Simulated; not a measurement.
# F6VHf, a composed functional: a self-consistent calculation at fixed positions

Program: an electronic-structure code (development build), plane waves with its own PAW datasets. The cell is a slab in vacuum. It was generated, and needn't be a real material.

## Input

Lengths are in Å, energies in eV and positions fractional. Keys for the starting density, mixing and convergence are left out.

```yaml
crystal:
  lattice:
    - [5.532843, 0.0, 0.0]
    - [-2.55041, 4.92229, 0.0]
    - [0.0, 0.0, 20.46278094]
  atoms:
    - { symbol: F, position: [0.035429, 0.405714, 0.52924956] }
    - { symbol: F, position: [0.722487, 0.812973, 0.41538831] }
    - { symbol: F, position: [0.032035, 0.997434, 0.53432882] }
    - { symbol: F, position: [0.717342, 0.292242, 0.41923882] }
    - { symbol: F, position: [0.215544, 0.285667, 0.42057524] }
    - { symbol: F, position: [0.537627, 0.966538, 0.53182447] }
    - { symbol: V, position: [0.20107, 0.804859, 0.58461169] }
    - { symbol: Hf, position: [0.866908, 0.115736, 0.47274383] }
kpoints:
  mp_grid: { grid: [4, 4, 1], shift: [0.5, 0.0, 0.0] }
magnetization:
  spin_polarized: false
scf:
  occupations: { method: fermi_dirac }
  lower_state_search: "off"
hamiltonian:
  pseudopotentials: { kind: paw }
  xc: { exchange: b88, correlation: lda }
efield:
  axis: 3
  dipole_correction: true
basis:
  ecutwfc: 420
```

## Result

- Free energy: -23700.7117 eV per cell, -2962.5890 eV per atom (its zero depends on the PAW datasets)
- Energy extrapolated to zero smearing: -23700.4811 eV per cell
- Valence electrons: 81
- k-points at the start of the run: 8
- Spin: not polarised

Electrons near each atom are the smooth valence density's integral over a sphere (radii in Å: F 0.96, V 1.40, Hf 1.40). The spheres may overlap, only waves up to 11 Å⁻¹ are summed, and the values aren't ionic charges.

| Atom | Electrons |
|---|---|
| F 1 | 6.84 |
| F 2 | 6.73 |
| F 3 | 6.87 |
| F 4 | 6.74 |
| F 5 | 6.66 |
| F 6 | 6.77 |
| V 7 | 11.82 |
| Hf 8 | 25.32 |

Long-wave Fourier components of the smooth valence density, as its integral over the cell times exp(-iG·r), in electrons:

| h k l | d, Å | Re | Im |
|---|---|---|---|
| 0 0 1 | 20.463 | -75.0 | -4.29 |
| 0 0 2 | 10.231 | 58.9 | 7.63 |
| 0 0 3 | 6.821 | -37.4 | -9.12 |
| 0 0 4 | 5.116 | 15.9 | 8.23 |
| 0 1 0 | 4.922 | 26.4 | -13.3 |
| 1 0 0 | 4.913 | 22.9 | 11.1 |
| 0 1 1 | 4.786 | -35.4 | 14.7 |
| 0 1 -1 | 4.786 | -15.3 | 12.5 |
| 1 0 1 | 4.777 | -10.8 | -10.4 |
| 1 0 -1 | 4.777 | -33.4 | -12.4 |
| 1 -1 0 | 4.732 | -6.54 | 24.4 |
| 1 -1 1 | 4.610 | 13.3 | -31.8 |
| 1 -1 -1 | 4.610 | -1.26 | -16.6 |
| 0 1 2 | 4.436 | 39.8 | -15.8 |

This state isn't known to be the ground state.
